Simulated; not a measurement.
# Si2Sb2Ta2, r2SCAN: a self-consistent calculation at fixed positions

Program: an electronic-structure code (development build), plane waves with its own PAW datasets. The cell is a known structure type with other elements put in, then strained and with its atoms displaced. It was generated, and needn't be a real material.

## Input

Lengths are in Å, energies in eV and positions fractional. Keys for the starting density, mixing and convergence are left out.

```yaml
crystal:
  lattice:
    - [3.694549, 0.051457, 0.022848]
    - [0.051457, 3.691635, 0.003613]
    - [0.051305, 0.008113, 8.215925]
  atoms:
    - { symbol: Si, position: [0.000182, 0.012514, 0.008146] }
    - { symbol: Si, position: [0.499211, 0.499886, 0.002779] }
    - { symbol: Sb, position: [0.526443, 0.00565, 0.605006] }
    - { symbol: Sb, position: [0.012051, 0.487901, 0.389607] }
    - { symbol: Ta, position: [0.498946, 0.017067, 0.257688] }
    - { symbol: Ta, position: [0.005502, 0.507361, 0.752407] }
kpoints:
  mp_grid: { grid: [5, 5, 3], shift: [0.0, 0.0, 0.5] }
magnetization:
  spin_polarized: false
scf:
  occupations: { method: fermi_dirac }
  lower_state_search: "off"
hamiltonian:
  pseudopotentials: { kind: paw }
  xc: r2scan
basis:
  ecutwfc: 500
```

## Result

- Free energy: -34166.4367 eV per cell, -5694.4061 eV per atom (its zero depends on the PAW datasets)
- Energy extrapolated to zero smearing: -34166.4074 eV per cell
- Valence electrons: 64
- k-points at the start of the run: 38
- Spin: not polarised

Electrons near each atom are the smooth valence density's integral over a sphere (radii in Å: Si 1.40, Sb 1.40, Ta 1.40). The spheres may overlap, only waves up to 11 Å⁻¹ are summed, and the values aren't ionic charges.

| Atom | Electrons |
|---|---|
| Si 1 | 3.47 |
| Si 2 | 3.47 |
| Sb 3 | 13.36 |
| Sb 4 | 13.39 |
| Ta 5 | 11.28 |
| Ta 6 | 11.17 |

Long-wave Fourier components of the smooth valence density, as its integral over the cell times exp(-iG·r), in electrons:

| h k l | d, Å | Re | Im |
|---|---|---|---|
| 0 0 1 | 8.215 | -15.1 | -0.58 |
| 0 0 2 | 4.108 | -8.83 | 1.00 |
| 1 0 0 | 3.693 | 0.08 | 0.58 |
| 0 1 0 | 3.691 | 0.00 | -1.81 |
| 1 0 1 | 3.384 | -0.67 | 2.10 |
| 0 1 1 | 3.369 | -2.13 | -1.99 |
| 0 1 -1 | 3.364 | 0.72 | 3.51 |
| 1 0 -1 | 3.353 | 1.85 | -3.46 |
| 1 0 2 | 2.764 | 1.44 | 16.1 |
| 0 1 2 | 2.748 | 0.95 | -15.6 |
| 0 1 -2 | 2.743 | 0.19 | 15.8 |
| 0 0 3 | 2.739 | 9.32 | 0.18 |
| 1 0 -2 | 2.730 | -2.46 | -15.0 |
| 1 1 0 | 2.648 | -25.5 | 2.56 |

This state isn't known to be the ground state.
